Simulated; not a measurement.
# YGe2Rh2, PBE: a self-consistent calculation at fixed positions

Program: an electronic-structure code (development build), plane waves with its own PAW datasets. The cell is strained, with displaced atoms. It was generated, and needn't be a real material.

## Input

Lengths are in Å, energies in eV and positions fractional. Keys for the starting density, mixing and convergence are left out.

```yaml
crystal:
  lattice:
    - [-0.034022, 4.024538, 0.091406]
    - [4.050156, -0.034022, 0.000529]
    - [2.007409, 1.881562, -4.856805]
  atoms:
    - { symbol: "Y", position: [0.018633, 0.971235, 0.005878] }
    - { symbol: Ge, position: [0.348658, 0.383623, 0.268848] }
    - { symbol: Ge, position: [0.643128, 0.581829, 0.751599] }
    - { symbol: Rh, position: [0.7781, 0.317137, 0.49045] }
    - { symbol: Rh, position: [0.21228, 0.731117, 0.519499] }
kpoints:
  mp_grid: { grid: [5, 5, 4], shift: [0.5, 0.0, 0.0] }
magnetization:
  spin_polarized: false
scf:
  occupations: { method: cold, width: 0.0108 }
  lower_state_search: "off"
hamiltonian:
  pseudopotentials: { kind: paw }
  xc: pbe
basis:
  ecutwfc: 420
```

## Result

- Free energy: -25245.8551 eV per cell, -5049.1710 eV per atom (its zero depends on the PAW datasets)
- Energy extrapolated to zero smearing: -25245.8550 eV per cell
- Valence electrons: 73
- k-points at the start of the run: 51
- Spin: not polarised

Electrons near each atom are the smooth valence density's integral over a sphere (radii in Å: Y 1.40, Ge 1.40, Rh 1.40). The spheres may overlap, only waves up to 11 Å⁻¹ are summed, and the values aren't ionic charges.

| Atom | Electrons |
|---|---|
| Y 1 | 8.95 |
| Ge 2 | 13.83 |
| Ge 3 | 14.11 |
| Rh 4 | 17.09 |
| Rh 5 | 16.87 |

Long-wave Fourier components of the smooth valence density, as its integral over the cell times exp(-iG·r), in electrons:

| h k l | d, Å | Re | Im |
|---|---|---|---|
| 0 0 1 | 4.899 | -21.5 | 0.67 |
| 1 0 0 | 3.781 | -1.28 | -0.96 |
| 0 1 0 | 3.744 | -17.7 | 0.32 |
| 0 1 1 | 3.741 | -0.72 | -0.37 |
| 1 0 1 | 3.661 | -12.9 | -0.38 |
| 1 -1 0 | 2.878 | 2.34 | -6.75 |
| 1 1 1 | 2.830 | 4.77 | 4.35 |
| 1 0 -1 | 2.594 | 13.5 | 0.61 |
| 0 1 -1 | 2.543 | 21.3 | 2.02 |
| 0 1 2 | 2.541 | 17.8 | 0.50 |
| 1 -1 -1 | 2.517 | 15.6 | 2.90 |
| 1 1 0 | 2.486 | 20.2 | -1.62 |
| 1 0 2 | 2.480 | 16.1 | -1.98 |
| 0 0 2 | 2.450 | 4.25 | 0.80 |

This state isn't known to be the ground state.
